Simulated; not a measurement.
# V2Se4Cd, LDA with spin-orbit coupling: a self-consistent calculation at fixed positions

Program: an electronic-structure code (development build), plane waves with its own PAW datasets. The cell is a known structure type with other elements put in, at an estimated volume. It was generated, and needn't be a real material.

## Input

Lengths are in Å, energies in eV and positions fractional. Keys for the starting density, mixing and convergence are left out.

```yaml
crystal:
  lattice:
    - [0.0, 5.151076, 0.0]
    - [5.151076, 0.0, 0.0]
    - [2.575538, 2.575538, -4.98269]
  atoms:
    - { symbol: V, position: [0.75, 0.25, 0.5], spin: 2, spin_axis: [0.0, 1.0, 0.0] }
    - { symbol: Se, position: [0.3738, 0.4384, 0.7104] }
    - { symbol: Se, position: [0.5616, 0.0842, 0.2896] }
    - { symbol: Se, position: [0.9158, 0.8512, 0.7104] }
    - { symbol: Se, position: [0.1488, 0.6262, 0.2896] }
    - { symbol: V, position: [0.5, 0.5, 0.0], spin: 2, spin_axis: [0.0, 1.0, 0.0] }
    - { symbol: Cd, position: [0.0, 0.0, 0.0] }
kpoints:
  mp_grid: { grid: [4, 4, 4], shift: [0.0, 0.0, 0.5] }
magnetization:
  noncollinear: true
  spin_orbit: true
scf:
  occupations: { method: fermi_dirac }
hamiltonian:
  pseudopotentials: { kind: paw_fr }
  xc: lda
basis:
  ecutwfc: 420
```

## Result

- Free energy: -35376.1040 eV per cell, -5053.7291 eV per atom (its zero depends on the PAW datasets)
- Energy extrapolated to zero smearing: -35376.0216 eV per cell
- Valence electrons: 110
- k-points at the start of the run: 40
- Spin: spinor wavefunctions
- Total spin moment of the cell: about (0.0, 3.4, 0.0) μB

Electrons near each atom are the smooth valence density's integral over a sphere (radii in Å: V 1.40, Se 1.40, Cd 1.40). The spheres may overlap, only waves up to 11 Å⁻¹ are summed, and the values aren't ionic charges. The spin moments are the program's own, under a smooth weight round each atom that overlaps its neighbours', so an atom can show some of a neighbour's spin and they needn't add up to the total.

| Atom | Electrons | Spin moment (x, y, z), μB |
|---|---|---|
| V 1 | 12.56 | 0.01, 1.48, 0.00 |
| Se 2 | 15.40 | 0.00, 0.03, 0.00 |
| Se 3 | 15.40 | 0.00, 0.03, 0.00 |
| Se 4 | 15.40 | 0.00, 0.03, 0.00 |
| Se 5 | 15.40 | 0.00, 0.03, 0.00 |
| V 6 | 12.71 | -0.01, 1.25, 0.00 |
| Cd 7 | 19.20 | 0.00, 0.02, 0.00 |

Long-wave Fourier components of the smooth valence density, as its integral over the cell times exp(-iG·r), in electrons:

| h k l | d, Å | Re | Im |
|---|---|---|---|
| 0 0 1 | 4.983 | 3.52 | 0.00 |
| 0 1 0 | 4.576 | 3.73 | -2.04 |
| 0 1 1 | 4.576 | 3.73 | 2.04 |
| 1 0 0 | 4.576 | 3.73 | 2.04 |
| 1 0 1 | 4.576 | 3.73 | -2.04 |
| 1 1 1 | 3.642 | 13.3 | 0.00 |
| 1 -1 0 | 3.642 | 13.3 | 0.00 |
| 1 1 0 | 2.941 | 30.1 | 39.9 |
| 1 1 2 | 2.941 | 30.1 | -39.9 |
| 1 -1 1 | 2.941 | 30.1 | 39.9 |
| 1 -1 -1 | 2.941 | 30.1 | -39.9 |
| 0 1 2 | 2.792 | 7.49 | -11.3 |
| 0 1 -1 | 2.792 | 7.49 | 11.3 |
| 1 0 2 | 2.792 | 7.49 | 11.3 |

This state isn't known to be the ground state.
